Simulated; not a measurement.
# Y2C2I2, r2SCAN0: a self-consistent calculation at fixed positions

Program: an electronic-structure code (development build), plane waves with its own PAW datasets. The cell is strained, with displaced atoms. It was generated, and needn't be a real material.

## Input

Lengths are in Å, energies in eV and positions fractional. Keys for the starting density, mixing and convergence are left out.

```yaml
crystal:
  lattice:
    - [0.141304, 3.685746, -0.050046]
    - [3.553837, -1.711767, -0.03207]
    - [0.712448, 0.154388, -10.140187]
  atoms:
    - { symbol: "Y", position: [0.146937, 0.290636, 0.877063] }
    - { symbol: "Y", position: [0.843593, 0.707132, 0.129882] }
    - { symbol: C, position: [0.417158, 0.818043, 0.973442] }
    - { symbol: C, position: [0.592932, 0.144453, 0.030838] }
    - { symbol: I, position: [0.145308, 0.34485, 0.324943] }
    - { symbol: I, position: [0.81477, 0.664686, 0.670936] }
kpoints:
  mp_grid: { grid: [4, 4, 1], shift: [0, 0, 0] }
magnetization:
  spin_polarized: false
scf:
  occupations: { method: fermi_dirac, width: 0.083 }
hamiltonian:
  pseudopotentials: { kind: paw }
  xc: r2scan0
basis:
  ecutwfc: 500
```

## Result

The hybrid ran on the mesh above. Its free energy and density were then corrected to a 5×5×2 mesh, by adding the change that an r2SCAN run showed between the two meshes.

- Free energy: -23283.5640 eV per cell, -3880.5940 eV per atom (its zero depends on the PAW datasets)
- Valence electrons: 64
- k-points at the start of the run: 10
- Spin: not polarised

Electrons near each atom are the smooth valence density's integral over a sphere (radii in Å: Y 1.40, C 1.06, I 1.40). The spheres may overlap, only waves up to 11 Å⁻¹ are summed, and the values aren't ionic charges.

| Atom | Electrons |
|---|---|
| Y 1 | 9.05 |
| Y 2 | 9.05 |
| C 3 | 4.26 |
| C 4 | 4.25 |
| I 5 | 15.24 |
| I 6 | 15.21 |

Long-wave Fourier components of the smooth valence density, as the integral over the cell of the density times exp(-iG·r), in electrons:

| h k l | d, Å | Re | Im |
|---|---|---|---|
| 0 0 1 | 10.125 | 6.68 | -0.60 |
| 0 0 2 | 5.063 | -9.66 | -0.60 |
| 0 1 0 | 3.604 | -13.1 | 0.68 |
| 0 1 1 | 3.490 | -3.50 | 0.30 |
| 1 0 0 | 3.376 | 13.5 | 1.77 |
| 0 0 3 | 3.375 | 18.2 | 1.24 |
| 0 1 -1 | 3.309 | 15.1 | -0.78 |
| 1 0 1 | 3.264 | -14.0 | -2.73 |
| 1 -1 0 | 3.184 | 12.2 | 2.35 |
| 1 0 -1 | 3.144 | 4.45 | 1.26 |
| 0 1 2 | 3.061 | 31.6 | -0.41 |
| 1 -1 -1 | 3.051 | -13.5 | -1.92 |
| 1 -1 1 | 3.024 | 5.98 | 2.76 |
| 1 0 2 | 2.893 | 13.5 | 1.29 |

This state isn't known to be the ground state.
